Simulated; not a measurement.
# Na15Cl16, r2SCAN: a self-consistent calculation at fixed positions

Program: an electronic-structure code (development build), plane waves with its own PAW datasets. The cell is a crystal's, with a point defect. It was generated, and needn't be a real material.

## Input

Lengths are in Å, energies in eV and positions fractional. Keys for the starting density, mixing and convergence are left out.

```yaml
crystal:
  lattice:
    - [-5.68775919, 5.68775919, 5.68775919]
    - [5.68775919, -5.68775919, 5.68775919]
    - [5.68775919, 5.68775919, -5.68775919]
  atoms:
    - { symbol: Na, position: [0.0, 0.25, 0.75] }
    - { symbol: Na, position: [0.0, 0.5, 0.5] }
    - { symbol: Na, position: [0.0, 0.75, 0.25] }
    - { symbol: Na, position: [0.25, 0.0, 0.75] }
    - { symbol: Na, position: [0.25, 0.25, 0.5] }
    - { symbol: Na, position: [0.25, 0.5, 0.25] }
    - { symbol: Na, position: [0.25, 0.75, 0.0] }
    - { symbol: Na, position: [0.5, 0.0, 0.5] }
    - { symbol: Na, position: [0.5, 0.25, 0.25] }
    - { symbol: Na, position: [0.5, 0.5, 0.0] }
    - { symbol: Na, position: [0.5, 0.75, 0.75] }
    - { symbol: Na, position: [0.75, 0.0, 0.25] }
    - { symbol: Na, position: [0.75, 0.25, 0.0] }
    - { symbol: Na, position: [0.75, 0.5, 0.75] }
    - { symbol: Na, position: [0.75, 0.75, 0.5] }
    - { symbol: Cl, position: [0.5, 0.5, 0.5] }
    - { symbol: Cl, position: [0.5, 0.75, 0.25] }
    - { symbol: Cl, position: [0.5, 0.0, 0.0] }
    - { symbol: Cl, position: [0.5, 0.25, 0.75] }
    - { symbol: Cl, position: [0.75, 0.5, 0.25] }
    - { symbol: Cl, position: [0.749364266, 0.749364266, 0.0], spin: 1.0 }
    - { symbol: Cl, position: [0.749364266, 0.0, 0.749364266], spin: 1.0 }
    - { symbol: Cl, position: [0.75, 0.25, 0.5] }
    - { symbol: Cl, position: [0.0, 0.5, 0.0] }
    - { symbol: Cl, position: [0.0, 0.749364266, 0.749364266], spin: 1.0 }
    - { symbol: Cl, position: [0.0, 0.0, 0.5] }
    - { symbol: Cl, position: [0.0, 0.250635734, 0.250635734], spin: 1.0 }
    - { symbol: Cl, position: [0.25, 0.5, 0.75] }
    - { symbol: Cl, position: [0.25, 0.75, 0.5] }
    - { symbol: Cl, position: [0.250635734, 0.0, 0.250635734], spin: 1.0 }
    - { symbol: Cl, position: [0.250635734, 0.250635734, 0.0], spin: 1.0 }
kpoints:
  mp_grid: { grid: [3, 3, 3], shift: [0.5, 0.5, 0.5] }
magnetization:
  spin_polarized: true
scf:
  occupations: { method: fermi_dirac, width: 0.0558 }
hamiltonian:
  pseudopotentials: { kind: paw }
  xc: r2scan
basis:
  ecutwfc: 500
```

## Result

- Free energy: -39726.9658 eV per cell, -1281.5150 eV per atom (its zero depends on the PAW datasets)
- Energy extrapolated to zero smearing: -39726.8877 eV per cell
- Valence electrons: 247
- k-points at the start of the run: 4
- Spin: collinear

Electrons near each atom are the smooth valence density's integral over a sphere (radii in Å: Na 1.40, Cl 1.28). The spheres may overlap, only waves up to 11 Å⁻¹ are summed, and the values aren't ionic charges. The spin moments are the program's own, from other spheres that don't overlap.

| Atom | Electrons | Spin moment, μB |
|---|---|---|
| Na 1 | 8.23 | 0.00 |
| Na 2 | 8.23 | 0.00 |
| Na 3 | 8.23 | 0.00 |
| Na 4 | 8.23 | 0.00 |
| Na 5 | 8.23 | 0.00 |
| Na 6 | 8.23 | 0.00 |
| Na 7 | 8.23 | 0.00 |
| Na 8 | 8.23 | 0.00 |
| Na 9 | 8.23 | 0.00 |
| Na 10 | 8.23 | 0.00 |
| Na 11 | 8.23 | 0.00 |
| Na 12 | 8.23 | 0.00 |
| Na 13 | 8.23 | 0.00 |
| Na 14 | 8.23 | 0.00 |
| Na 15 | 8.23 | 0.00 |
| Cl 16 | 6.25 | 0.01 |
| Cl 17 | 6.24 | 0.02 |
| Cl 18 | 6.25 | 0.01 |
| Cl 19 | 6.24 | 0.02 |
| Cl 20 | 6.24 | 0.02 |
| Cl 21 | 6.19 | 0.09 |
| Cl 22 | 6.19 | 0.09 |
| Cl 23 | 6.24 | 0.02 |
| Cl 24 | 6.25 | 0.01 |
| Cl 25 | 6.19 | 0.09 |
| Cl 26 | 6.25 | 0.01 |
| Cl 27 | 6.19 | 0.09 |
| Cl 28 | 6.24 | 0.02 |
| Cl 29 | 6.24 | 0.02 |
| Cl 30 | 6.19 | 0.09 |
| Cl 31 | 6.19 | 0.09 |

Long-wave Fourier components of the smooth valence density, as its integral over the cell times exp(-iG·r), in electrons:

| h k l | d, Å | Re | Im |
|---|---|---|---|
| 0 0 1 | 8.044 | -8.43 | 0.00 |
| 0 1 0 | 8.044 | -8.43 | 0.00 |
| 0 1 -1 | 8.044 | -8.43 | 0.00 |
| 1 0 0 | 8.044 | -8.43 | 0.00 |
| 1 0 -1 | 8.044 | -8.43 | 0.00 |
| 1 -1 0 | 8.044 | -8.43 | 0.00 |
| 1 1 -1 | 5.688 | -7.91 | 0.00 |
| 1 -1 1 | 5.688 | -7.91 | 0.00 |
| 1 -1 -1 | 5.688 | -7.91 | 0.00 |
| 0 1 1 | 4.644 | -7.66 | 0.00 |
| 0 1 -2 | 4.644 | -7.66 | 0.00 |
| 0 2 -1 | 4.644 | -7.66 | 0.00 |
| 1 0 1 | 4.644 | -7.66 | 0.00 |
| 1 0 -2 | 4.644 | -7.66 | 0.00 |

This state isn't known to be the ground state.
